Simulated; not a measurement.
# Ga3LaPd2, PBEsol with spin-orbit coupling: a self-consistent calculation at fixed positions

Program: an electronic-structure code (development build), plane waves with its own PAW datasets. The cell matches entry 1527127 of the Crystallography Open Database, at 1.000 times its volume per atom.

## Input

Lengths are in Å, energies in eV and positions fractional. Keys for the starting density, mixing and convergence are left out.

```yaml
crystal:
  lattice:
    - [5.44418283, 0.0, 0.0]
    - [-2.72209142, 4.71480173, 0.0]
    - [0.0, 0.0, 4.27606506]
  atoms:
    - { symbol: Ga, position: [0.5, 0.0, 0.5] }
    - { symbol: Ga, position: [0.5, 0.5, 0.5] }
    - { symbol: Ga, position: [0.0, 0.5, 0.5] }
    - { symbol: La, position: [0.0, 0.0, 0.0] }
    - { symbol: Pd, position: [0.3333, 0.6667, 0.0], spin: 1, spin_axis: [0.0, 0.0, 1.0] }
    - { symbol: Pd, position: [0.6666, 0.3333, 0.0], spin: 1, spin_axis: [0.0, 0.0, 1.0] }
kpoints:
  mp_grid: { grid: [4, 4, 4], shift: [0.0, 0.0, 0.5] }
magnetization:
  noncollinear: true
  spin_orbit: true
scf:
  occupations: { method: fermi_dirac, width: 0.0178 }
hamiltonian:
  pseudopotentials: { kind: paw_fr }
  xc: pbesol
basis:
  ecutwfc: 420
```

## Result

- Free energy: -31218.3622 eV per cell, -5203.0604 eV per atom (its zero depends on the PAW datasets)
- Energy extrapolated to zero smearing: -31218.3586 eV per cell
- Valence electrons: 86
- k-points at the start of the run: 20
- Spin: spinor wavefunctions, with every site's spin moment under 0.01 μB

Electrons near each atom are the smooth valence density's integral over a sphere (radii in Å: Ga 1.40, La 1.40, Pd 1.40). The spheres may overlap, only waves up to 11 Å⁻¹ are summed, and the values aren't ionic charges.

| Atom | Electrons |
|---|---|
| Ga 1 | 12.18 |
| Ga 2 | 12.18 |
| Ga 3 | 12.18 |
| La 4 | 8.14 |
| Pd 5 | 17.45 |
| Pd 6 | 17.45 |

Long-wave Fourier components of the smooth valence density, as its integral over the cell times exp(-iG·r), in electrons:

| h k l | d, Å | Re | Im |
|---|---|---|---|
| 0 1 0 | 4.715 | -18.9 | 0.00 |
| 1 0 0 | 4.715 | -18.9 | 0.00 |
| 1 -1 0 | 4.715 | -18.9 | 0.00 |
| 0 0 1 | 4.276 | 3.31 | 0.00 |
| 0 1 1 | 3.167 | 1.54 | 0.00 |
| 0 1 -1 | 3.167 | 1.54 | 0.00 |
| 1 0 1 | 3.167 | 1.53 | 0.00 |
| 1 0 -1 | 3.167 | 1.53 | 0.00 |
| 1 -1 1 | 3.167 | 1.53 | 0.00 |
| 1 -1 -1 | 3.167 | 1.53 | 0.00 |
| 1 -2 0 | 2.722 | 16.0 | 0.01 |
| 1 1 0 | 2.722 | 16.0 | 0.01 |
| 2 -1 0 | 2.722 | 16.0 | 0.01 |
| 0 2 0 | 2.357 | 16.5 | 0.00 |

This state isn't known to be the ground state.
